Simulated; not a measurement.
# Ni2O7S2, r2SCAN: a self-consistent calculation at fixed positions

Program: an electronic-structure code (development build), plane waves with its own PAW datasets. The cell is a crystal's, with a point defect. It was generated, and needn't be a real material.

## Input

Lengths are in Å, energies in eV and positions fractional. Keys for the starting density, mixing and convergence are left out.

```yaml
crystal:
  lattice:
    - [2.588137, 3.919107, 0.036604]
    - [2.602615, -3.928624, 0.002197]
    - [-0.047705, -0.027808, -6.428334]
  atoms:
    - { symbol: Ni, position: [0.005614, 0.995188, 0.999223] }
    - { symbol: Ni, position: [0.027097, 0.017596, 0.509848] }
    - { symbol: O, position: [0.23115, 0.724368, 0.973859] }
    - { symbol: O, position: [0.741381, 0.265092, 0.481693] }
    - { symbol: O, position: [0.760382, 0.260105, 0.015733] }
    - { symbol: O, position: [0.219037, 0.737006, 0.526416] }
    - { symbol: S, position: [0.389028, 0.668027, 0.721618] }
    - { symbol: S, position: [0.644272, 0.369734, 0.244665] }
    - { symbol: O, position: [0.714287, 0.785709, 0.755916] }
    - { symbol: O, position: [0.269248, 0.221929, 0.233099] }
    - { symbol: O, position: [0.210423, 0.295437, 0.757377] }
kpoints:
  mp_grid: { grid: [4, 4, 3], shift: [0.5, 0.0, 0.0] }
magnetization:
  spin_polarized: false
scf:
  occupations: { method: gaussian, width: 0.1292 }
  lower_state_search: "off"
hamiltonian:
  pseudopotentials: { kind: paw }
  xc: r2scan
total_charge: -1
basis:
  ecutwfc: 500
```

## Result

- Free energy: -17462.9732 eV per cell, -1587.5430 eV per atom (its zero depends on the PAW datasets)
- Energy extrapolated to zero smearing: -17462.9385 eV per cell
- Valence electrons: 91
- k-points at the start of the run: 24
- Spin: not polarised

Electrons near each atom are the smooth valence density's integral over a sphere (radii in Å: Ni 1.38, O 0.95, S 1.32). The spheres may overlap, only waves up to 11 Å⁻¹ are summed, and the values aren't ionic charges.

| Atom | Electrons |
|---|---|
| Ni 1 | 17.84 |
| Ni 2 | 17.77 |
| O 3 | 5.60 |
| O 4 | 5.68 |
| O 5 | 5.67 |
| O 6 | 5.84 |
| S 7 | 8.27 |
| S 8 | 6.53 |
| O 9 | 6.05 |
| O 10 | 5.81 |
| O 11 | 5.81 |

Long-wave Fourier components of the smooth valence density, as its integral over the cell times exp(-iG·r), in electrons:

| h k l | d, Å | Re | Im |
|---|---|---|---|
| 0 0 1 | 6.428 | 0.51 | 7.26 |
| 0 1 0 | 4.337 | 24.9 | -5.92 |
| 1 0 0 | 4.322 | 26.8 | -7.64 |
| 1 -1 0 | 3.924 | 22.3 | 0.16 |
| 1 0 -1 | 3.615 | -1.64 | 0.17 |
| 0 1 -1 | 3.608 | 12.0 | 0.59 |
| 0 1 1 | 3.582 | -11.8 | 1.35 |
| 1 0 1 | 3.558 | 2.95 | 3.23 |
| 1 -1 -1 | 3.362 | 11.8 | -3.21 |
| 1 -1 1 | 3.336 | -10.3 | 4.87 |
| 0 0 2 | 3.214 | 27.0 | -2.72 |
| 1 0 -2 | 2.600 | 30.3 | 2.16 |
| 1 1 0 | 2.595 | 31.3 | -3.04 |
| 0 1 -2 | 2.591 | 25.5 | 3.65 |

This state isn't known to be the ground state.
